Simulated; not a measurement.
# MgPbLi2, r2SCAN: a self-consistent calculation at fixed positions

Program: an electronic-structure code (development build), plane waves with its own PAW datasets. The cell is strained, with displaced atoms. It was generated, and needn't be a real material.

## Input

Lengths are in Å, energies in eV and positions fractional. Keys for the starting density, mixing and convergence are left out.

```yaml
crystal:
  lattice:
    - [0.036126, 3.254812, 3.354059]
    - [3.233916, 0.052126, 3.338059]
    - [3.270461, 3.275358, 0.01558]
  atoms:
    - { symbol: Mg, position: [0.987138, 0.004829, 0.971586] }
    - { symbol: Pb, position: [0.47204, 0.476317, 0.512904] }
    - { symbol: Li, position: [0.230032, 0.294734, 0.232875] }
    - { symbol: Li, position: [0.809099, 0.70767, 0.752456] }
kpoints:
  mp_grid: { grid: [5, 5, 5], shift: [0.0, 0.5, 0.5] }
magnetization:
  spin_polarized: false
scf:
  occupations: { method: gaussian, width: 0.0731 }
  lower_state_search: "off"
hamiltonian:
  pseudopotentials: { kind: paw }
  xc: r2scan
basis:
  ecutwfc: 500
```

## Result

- Free energy: -14258.3352 eV per cell, -3564.5838 eV per atom (its zero depends on the PAW datasets)
- Energy extrapolated to zero smearing: -14258.3334 eV per cell
- Valence electrons: 30
- k-points at the start of the run: 63
- Spin: not polarised

Electrons near each atom are the smooth valence density's integral over a sphere (radii in Å: Mg 1.40, Pb 1.40, Li 1.40). The spheres may overlap, only waves up to 11 Å⁻¹ are summed, and the values aren't ionic charges.

| Atom | Electrons |
|---|---|
| Mg 1 | 8.87 |
| Pb 2 | 12.26 |
| Li 3 | 2.89 |
| Li 4 | 2.95 |

Long-wave Fourier components of the smooth valence density, as the integral over the cell of the density times exp(-iG·r), in electrons:

| h k l | d, Å | Re | Im |
|---|---|---|---|
| 1 1 1 | 3.816 | -1.68 | -0.47 |
| 0 0 1 | 3.792 | -1.40 | 2.16 |
| 1 0 0 | 3.758 | -0.35 | -1.12 |
| 0 1 0 | 3.734 | -2.55 | -1.59 |
| 1 1 0 | 3.338 | 11.4 | 3.57 |
| 1 0 1 | 3.238 | 11.4 | 2.94 |
| 0 1 1 | 3.233 | 11.5 | 1.48 |
| 2 1 1 | 2.336 | 13.9 | 3.48 |
| 1 0 -1 | 2.323 | 14.5 | 0.22 |
| 1 2 1 | 2.322 | 14.2 | 3.00 |
| 1 1 2 | 2.314 | 14.1 | 3.22 |
| 0 1 -1 | 2.313 | 14.3 | -0.24 |
| 1 -1 0 | 2.263 | 14.0 | 0.53 |
| 2 2 1 | 2.011 | 2.03 | -0.70 |

This state isn't known to be the ground state.
